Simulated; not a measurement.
# Co2Sn2O7, PBE with spin-orbit coupling: a self-consistent calculation at fixed positions

Program: an electronic-structure code (development build), plane waves with its own PAW datasets. The cell is a known structure type with other elements put in, at an estimated volume. It was generated, and needn't be a real material.

## Input

Lengths are in Å, energies in eV and positions fractional. Keys for the starting density, mixing and convergence are left out.

```yaml
crystal:
  lattice:
    - [-4.775678, 0.0, 0.0]
    - [-0.763929, -4.500158, 3.420426]
    - [-0.763929, 4.500158, 3.420426]
  atoms:
    - { symbol: Co, position: [0.5, 0.3074, 0.6926] }
    - { symbol: Co, position: [0.5, 0.6926, 0.3074] }
    - { symbol: Sn, position: [0.088, 0.213, 0.213] }
    - { symbol: Sn, position: [0.912, 0.787, 0.787] }
    - { symbol: O, position: [0.786, 0.369, 0.369] }
    - { symbol: O, position: [0.214, 0.631, 0.631] }
    - { symbol: O, position: [0.272, 0.077, 0.373] }
    - { symbol: O, position: [0.728, 0.627, 0.923] }
    - { symbol: O, position: [0.728, 0.923, 0.627] }
    - { symbol: O, position: [0.272, 0.373, 0.077] }
    - { symbol: O, position: [0.0, 0.0, 0.0] }
kpoints:
  mp_grid: { grid: [4, 4, 4], shift: [0.5, 0.5, 0.5] }
magnetization:
  noncollinear: true
  spin_orbit: true
scf:
  occupations: { method: fermi_dirac, width: 0.0132 }
hamiltonian:
  pseudopotentials: { kind: paw_fr }
  xc: pbe
total_charge: -2
basis:
  ecutwfc: 420
```

## Result

- Free energy: -26230.2423 eV per cell, -2384.5675 eV per atom (its zero depends on the PAW datasets)
- Energy extrapolated to zero smearing: -26230.2390 eV per cell
- Valence electrons: 106
- k-points at the start of the run: 20
- Spin: spinor wavefunctions, with every site's spin moment under 0.01 μB

Electrons near each atom are the smooth valence density's integral over a sphere (radii in Å: Co 1.39, Sn 1.40, O 0.95). The spheres may overlap, only waves up to 11 Å⁻¹ are summed, and the values aren't ionic charges.

| Atom | Electrons |
|---|---|
| Co 1 | 16.07 |
| Co 2 | 16.07 |
| Sn 3 | 16.89 |
| Sn 4 | 16.89 |
| O 5 | 6.00 |
| O 6 | 6.00 |
| O 7 | 6.00 |
| O 8 | 6.00 |
| O 9 | 6.00 |
| O 10 | 6.00 |
| O 11 | 6.39 |

Long-wave Fourier components of the smooth valence density, as its integral over the cell times exp(-iG·r), in electrons:

| h k l | d, Å | Re | Im |
|---|---|---|---|
| 0 0 1 | 5.446 | -5.45 | 0.00 |
| 0 1 0 | 5.446 | -5.45 | 0.00 |
| 1 0 0 | 4.661 | -6.41 | 0.00 |
| 0 1 -1 | 4.500 | 9.06 | 0.00 |
| 1 0 1 | 3.890 | 2.37 | 0.00 |
| 1 1 0 | 3.890 | 2.37 | 0.00 |
| 0 1 1 | 3.420 | -3.97 | 0.00 |
| 1 0 -1 | 3.272 | 28.9 | 0.00 |
| 1 -1 0 | 3.272 | 28.9 | 0.00 |
| 1 1 -1 | 3.237 | 41.7 | 0.00 |
| 1 -1 1 | 3.237 | 41.7 | 0.00 |
| 1 1 1 | 3.098 | -49.7 | 0.00 |
| 0 1 -2 | 2.748 | 20.6 | 0.00 |
| 0 2 -1 | 2.748 | 20.6 | 0.00 |

A later search on this cell and these settings reached a state 207 meV per atom lower, so the state above isn't the ground state.
